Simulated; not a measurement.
# Mn2Ti, PBE: a self-consistent calculation at fixed positions

Program: an electronic-structure code (development build), plane waves with its own PAW datasets. The cell is a known structure type with other elements put in, at an estimated volume. It was generated, and needn't be a real material.

## Input

Lengths are in Å, energies in eV and positions fractional. Keys for the starting density, mixing and convergence are left out.

```yaml
crystal:
  lattice:
    - [2.69740251, 0.0, 0.0]
    - [-1.34870126, 2.3360191, 0.0]
    - [0.0, 0.0, 6.60712561]
  atoms:
    - { symbol: Mn, position: [0.0, 0.0, 0.0], spin: 2.84, spin_axis: [0.91239, -0.04389, -0.40697] }
    - { symbol: Mn, position: [0.333333333, 0.666666667, 0.333333333], spin: 2.84, spin_axis: [-0.80972, 0.0009, -0.58682] }
    - { symbol: Ti, position: [0.666666667, 0.333333333, 0.666666667] }
kpoints:
  mp_grid: { grid: [8, 8, 3], shift: [0.0, 0.0, 0.0] }
magnetization:
  noncollinear: true
  spin_orbit: false
scf:
  occupations: { method: fermi_dirac, width: 0.0768 }
hamiltonian:
  pseudopotentials: { kind: paw }
  xc: pbe
basis:
  ecutwfc: 420
```

## Result

The moments were held by a constraint that the input above leaves out: spin_locking {"lock_directions": true}.

- Free energy: -10296.6930 eV per cell, -3432.2310 eV per atom (its zero depends on the PAW datasets)
- Energy extrapolated to zero smearing: -10296.6464 eV per cell
- Valence electrons: 42
- k-points at the start of the run: 25
- Spin: spinor wavefunctions
- Total spin moment of the cell: about (0.2, -0.1, -2.2) μB

Electrons near each atom are the smooth valence density's integral over a sphere (radii in Å: Mn 1.40, Ti 1.40). The spheres may overlap, only waves up to 11 Å⁻¹ are summed, and the values aren't ionic charges. The spin moments are the program's own, under a smooth weight round each atom that overlaps its neighbours', so an atom can show some of a neighbour's spin and they needn't add up to the total.

| Atom | Electrons | Spin moment (x, y, z), μB |
|---|---|---|
| Mn 1 | 14.57 | 2.08, -0.10, -0.94 |
| Mn 2 | 14.57 | -1.85, 0.00, -1.35 |
| Ti 3 | 11.27 | -0.02, 0.01, 0.18 |

Long-wave Fourier components of the smooth valence density, as its integral over the cell times exp(-iG·r), in electrons:

| h k l | d, Å | Re | Im |
|---|---|---|---|
| 0 0 1 | 6.607 | 1.55 | -2.69 |
| 0 0 2 | 3.304 | 1.58 | 2.74 |
| 0 1 0 | 2.336 | 1.43 | 2.47 |
| 1 0 0 | 2.336 | 1.43 | -2.47 |
| 1 -1 0 | 2.336 | 1.43 | 2.47 |
| 0 1 1 | 2.202 | 21.8 | 0.00 |
| 0 1 -1 | 2.202 | 1.41 | -2.44 |
| 1 -1 1 | 2.202 | 21.8 | 0.00 |
| 1 -1 -1 | 2.202 | 1.41 | -2.44 |
| 1 0 1 | 2.202 | 1.41 | 2.44 |
| 1 0 -1 | 2.202 | 21.8 | 0.00 |
| 0 0 3 | 2.202 | 21.7 | 0.00 |
| 0 1 2 | 1.907 | 1.27 | -2.20 |
| 0 1 -2 | 1.907 | 18.7 | 0.00 |
